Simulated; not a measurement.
# Cr2O2Br2, a composed functional: a self-consistent calculation at fixed positions

Program: an electronic-structure code (development build), plane waves with its own PAW datasets. The cell is strained, with displaced atoms. It was generated, and needn't be a real material.

## Input

Lengths are in Å, energies in eV and positions fractional. Keys for the starting density, mixing and convergence are left out.

```yaml
crystal:
  lattice:
    - [3.849707, 0.099301, -0.108859]
    - [0.083081, 3.161597, 0.008499]
    - [-0.235585, 0.021983, 8.770856]
  atoms:
    - { symbol: Cr, position: [0.250541, 0.238749, 0.098618], spin: 3.0 }
    - { symbol: Cr, position: [0.761024, 0.759817, 0.900426], spin: 3.0 }
    - { symbol: O, position: [0.244543, 0.755606, 0.965849], spin: 0.0 }
    - { symbol: O, position: [0.749977, 0.236775, 0.03309], spin: 0.0 }
    - { symbol: Br, position: [0.259497, 0.742356, 0.316173], spin: 0.0 }
    - { symbol: Br, position: [0.752147, 0.241644, 0.680324], spin: 0.0 }
kpoints:
  mp_grid: { grid: [5, 6, 2], shift: [0, 0, 0] }
magnetization:
  spin_polarized: true
scf:
  occupations: { method: fermi_dirac }
hamiltonian:
  pseudopotentials: { kind: paw }
  xc:
    exchange: hjs_pbesol
    correlation: pbesol
    exx: { coeff: 0.317, omega: 0.152 }
basis:
  ecutwfc: 420
```

## Result

- Free energy: -13359.6359 eV per cell, -2226.6060 eV per atom (its zero depends on the PAW datasets)
- Energy extrapolated to zero smearing: -13359.6359 eV per cell
- Valence electrons: 54
- k-points at the start of the run: 32
- Spin: collinear
- Total spin moment of the cell: about 6.0 μB

Electrons near each atom are the smooth valence density's integral over a sphere (radii in Å: Cr 1.40, O 0.95, Br 1.40). The spheres may overlap, only waves up to 11 Å⁻¹ are summed, and the values aren't ionic charges. The spin moments are the program's own, from other spheres that don't overlap.

| Atom | Electrons | Spin moment, μB |
|---|---|---|
| Cr 1 | 13.80 | 2.45 |
| Cr 2 | 13.83 | 2.43 |
| O 3 | 5.83 | 0.00 |
| O 4 | 5.83 | 0.00 |
| Br 5 | 6.18 | -0.02 |
| Br 6 | 6.17 | -0.02 |

Long-wave Fourier components of the smooth valence density, as its integral over the cell times exp(-iG·r), in electrons:

| h k l | d, Å | Re | Im |
|---|---|---|---|
| 0 0 1 | 8.761 | 27.4 | 0.05 |
| 0 0 2 | 4.380 | 10.6 | -0.04 |
| 1 0 0 | 3.841 | 0.71 | -0.02 |
| 1 0 -1 | 3.592 | 17.4 | -0.85 |
| 1 0 1 | 3.449 | -15.3 | 0.58 |
| 0 1 0 | 3.158 | 1.85 | 0.02 |
| 0 1 1 | 2.978 | -5.87 | 0.21 |
| 1 0 -2 | 2.971 | 10.1 | -0.55 |
| 0 1 -1 | 2.964 | 8.89 | -0.14 |
| 0 0 3 | 2.920 | 7.06 | 0.20 |
| 1 0 2 | 2.812 | -9.21 | 0.54 |
| 0 1 2 | 2.571 | -21.2 | -0.47 |
| 0 1 -2 | 2.553 | 22.6 | 0.13 |
| 1 1 0 | 2.505 | -4.58 | 0.91 |

This state isn't known to be the ground state.
